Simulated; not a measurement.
# Ti12O24, r2SCAN +U: a self-consistent calculation at fixed positions

Program: an electronic-structure code (development build), plane waves with its own PAW datasets. The cell is a crystal's, with a point defect. It was generated, and needn't be a real material.

## Input

Lengths are in Å, energies in eV and positions fractional. Keys for the starting density, mixing and convergence are left out.

```yaml
crystal:
  lattice:
    - [4.5975585, 4.5975585, 0.0]
    - [-4.5975585, 4.5975585, 0.0]
    - [0.0, 0.0, 8.89627569]
  atoms:
    - { symbol: Ti, position: [0.0, 0.0, 0.0], spin: 1.0 }
    - { symbol: Ti, position: [0.0, 0.0, 0.333333333] }
    - { symbol: Ti, position: [0.0, 0.0, 0.666666667] }
    - { symbol: Ti, position: [0.5, 0.5, 0.0] }
    - { symbol: Ti, position: [0.5, 0.5, 0.333333333] }
    - { symbol: Ti, position: [0.5, 0.5, 0.666666667] }
    - { symbol: Ti, position: [0.5, 0.0, 0.166666667] }
    - { symbol: Ti, position: [0.5, 0.0, 0.5] }
    - { symbol: Ti, position: [0.5, 0.0, 0.833333333] }
    - { symbol: Ti, position: [0.0, 0.5, 0.166666667] }
    - { symbol: Ti, position: [0.0, 0.5, 0.5] }
    - { symbol: Ti, position: [0.0, 0.5, 0.833333333] }
    - { symbol: O, position: [0.317661707, 0.0, 0.0] }
    - { symbol: O, position: [0.304, 0.0, 0.333333333] }
    - { symbol: O, position: [0.304, 0.0, 0.666666667] }
    - { symbol: O, position: [0.804, 0.5, 0.0] }
    - { symbol: O, position: [0.804, 0.5, 0.333333333] }
    - { symbol: O, position: [0.804, 0.5, 0.666666667] }
    - { symbol: O, position: [0.682338293, 0.0, 0.0] }
    - { symbol: O, position: [0.696, 0.0, 0.333333333] }
    - { symbol: O, position: [0.696, 0.0, 0.666666667] }
    - { symbol: O, position: [0.196, 0.5, 0.0] }
    - { symbol: O, position: [0.196, 0.5, 0.333333333] }
    - { symbol: O, position: [0.196, 0.5, 0.666666667] }
    - { symbol: O, position: [0.5, 0.696, 0.166666667] }
    - { symbol: O, position: [0.5, 0.696, 0.5] }
    - { symbol: O, position: [0.5, 0.696, 0.833333333] }
    - { symbol: O, position: [0.0, 0.204904938, 0.174238893] }
    - { symbol: O, position: [0.0, 0.196, 0.5] }
    - { symbol: O, position: [0.0, 0.204904938, 0.825761107] }
    - { symbol: O, position: [0.5, 0.304, 0.166666667] }
    - { symbol: O, position: [0.5, 0.304, 0.5] }
    - { symbol: O, position: [0.5, 0.304, 0.833333333] }
    - { symbol: O, position: [0.0, 0.795095062, 0.174238893] }
    - { symbol: O, position: [0.0, 0.804, 0.5] }
    - { symbol: O, position: [0.0, 0.795095062, 0.825761107] }
kpoints:
  mp_grid: { grid: [3, 3, 2], shift: [0.0, 0.0, 0.0] }
magnetization:
  spin_polarized: true
scf:
  occupations: { method: fermi_dirac, width: 0.0179 }
hamiltonian:
  pseudopotentials: { kind: paw }
  xc: r2scan
  hubbard:
    projectors: all-electron-ortho-atomic
    sites: [{ species: Ti, l: d, u_eff: 5.41 }]
basis:
  ecutwfc: 500
total_charge: -1
```

## Result

- Free energy: -43693.1071 eV per cell, -1213.6974 eV per atom (its zero depends on the PAW datasets)
- Energy extrapolated to zero smearing: -43693.1071 eV per cell
- Valence electrons: 289
- k-points at the start of the run: 8
- Spin: collinear

Electrons near each atom are the smooth valence density's integral over a sphere (radii in Å: Ti 1.40, O 0.95). The spheres may overlap, only waves up to 11 Å⁻¹ are summed, and the values aren't ionic charges. The spin moments are the program's own, from other spheres that don't overlap.

| Atom | Electrons | Spin moment, μB |
|---|---|---|
| Ti 1 | 11.31 | 0.73 |
| Ti 2 | 11.81 | 0.01 |
| Ti 3 | 11.81 | 0.01 |
| Ti 4 | 11.76 | 0.00 |
| Ti 5 | 11.77 | 0.00 |
| Ti 6 | 11.77 | 0.00 |
| Ti 7 | 11.95 | 0.00 |
| Ti 8 | 11.77 | 0.00 |
| Ti 9 | 11.95 | 0.00 |
| Ti 10 | 11.94 | 0.01 |
| Ti 11 | 11.76 | 0.00 |
| Ti 12 | 11.94 | 0.01 |
| O 13 | 5.88 | -0.01 |
| O 14 | 5.86 | 0.00 |
| O 15 | 5.86 | 0.00 |
| O 16 | 5.86 | 0.00 |
| O 17 | 5.86 | 0.00 |
| O 18 | 5.86 | 0.00 |
| O 19 | 5.88 | -0.01 |
| O 20 | 5.86 | 0.00 |
| O 21 | 5.86 | 0.00 |
| O 22 | 5.86 | 0.00 |
| O 23 | 5.86 | 0.00 |
| O 24 | 5.86 | 0.00 |
| O 25 | 5.86 | 0.00 |
| O 26 | 5.86 | 0.00 |
| O 27 | 5.86 | 0.00 |
| O 28 | 5.86 | 0.00 |
| O 29 | 5.86 | 0.00 |
| O 30 | 5.86 | 0.00 |
| O 31 | 5.86 | 0.00 |
| O 32 | 5.86 | 0.00 |
| O 33 | 5.86 | 0.00 |
| O 34 | 5.86 | 0.00 |
| O 35 | 5.86 | 0.00 |
| O 36 | 5.86 | 0.00 |

Long-wave Fourier components of the smooth valence density, as its integral over the cell times exp(-iG·r), in electrons:

| h k l | d, Å | Re | Im |
|---|---|---|---|
| 0 0 1 | 8.896 | -0.90 | 0.00 |
| 0 1 0 | 6.502 | -1.13 | 0.00 |
| 1 0 0 | 6.502 | -0.69 | 0.00 |
| 0 1 1 | 5.249 | -0.76 | 0.00 |
| 0 1 -1 | 5.249 | -0.76 | 0.00 |
| 1 0 1 | 5.249 | -1.69 | 0.00 |
| 1 0 -1 | 5.249 | -1.69 | 0.00 |
| 1 1 0 | 4.598 | -1.92 | 0.00 |
| 1 -1 0 | 4.598 | -1.92 | 0.00 |
| 0 0 2 | 4.448 | -1.68 | 0.00 |
| 1 1 1 | 4.084 | -1.54 | 0.00 |
| 1 1 -1 | 4.084 | -1.54 | 0.00 |
| 1 -1 1 | 4.084 | -1.54 | 0.00 |
| 1 -1 -1 | 4.084 | -1.54 | 0.00 |

This state isn't known to be the ground state.
